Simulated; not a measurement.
# ZnI2, r2SCAN: a self-consistent calculation at fixed positions

Program: an electronic-structure code (development build), plane waves with its own PAW datasets. The cell is strained, with displaced atoms. It was generated, and needn't be a real material.

## Input

Lengths are in Å, energies in eV and positions fractional. Keys for the starting density, mixing and convergence are left out.

```yaml
crystal:
  lattice:
    - [4.25441, 0.185248, 0.107264]
    - [-1.966775, 3.502235, -0.099441]
    - [-1.892851, 1.016466, 7.091365]
  atoms:
    - { symbol: Zn, position: [0.998261, 0.968851, 0.999735] }
    - { symbol: I, position: [0.276964, 0.727626, 0.763433] }
    - { symbol: I, position: [0.742639, 0.259491, 0.257458] }
kpoints:
  mp_grid: { grid: [5, 5, 3], shift: [0.0, 0.0, 0.0] }
magnetization:
  spin_polarized: false
scf:
  occupations: { method: fermi_dirac }
  lower_state_search: "off"
hamiltonian:
  pseudopotentials: { kind: paw }
  xc: r2scan
basis:
  ecutwfc: 500
```

## Result

- Free energy: -18383.1758 eV per cell, -6127.7253 eV per atom (its zero depends on the PAW datasets)
- Energy extrapolated to zero smearing: -18383.1758 eV per cell
- Valence electrons: 46
- k-points at the start of the run: 38
- Spin: not polarised

Electrons near each atom are the smooth valence density's integral over a sphere (radii in Å: Zn 1.40, I 1.40). The spheres may overlap, only waves up to 11 Å⁻¹ are summed, and the values aren't ionic charges.

| Atom | Electrons |
|---|---|
| Zn 1 | 10.75 |
| I 2 | 15.05 |
| I 3 | 15.05 |

Long-wave Fourier components of the smooth valence density, as the integral over the cell of the density times exp(-iG·r), in electrons:

| h k l | d, Å | Re | Im |
|---|---|---|---|
| 0 0 1 | 7.151 | 11.6 | -0.06 |
| 1 0 0 | 3.761 | 6.70 | 0.26 |
| 0 0 2 | 3.576 | -13.8 | 3.06 |
| 0 1 0 | 3.551 | 6.56 | 1.66 |
| 1 0 -1 | 3.546 | -13.9 | -0.01 |
| 1 -1 -1 | 3.436 | 13.0 | -1.81 |
| 1 -1 0 | 3.397 | -13.0 | 0.58 |
| 0 1 1 | 3.370 | -13.4 | 2.32 |
| 1 0 1 | 3.147 | 29.2 | -2.52 |
| 0 1 -1 | 3.020 | 28.3 | 3.75 |
| 1 -1 -2 | 2.865 | 27.1 | -0.99 |
| 1 0 -2 | 2.801 | 9.27 | 0.15 |
| 1 -1 1 | 2.798 | 3.66 | -0.75 |
| 0 1 2 | 2.713 | 8.82 | 1.48 |

This state isn't known to be the ground state.
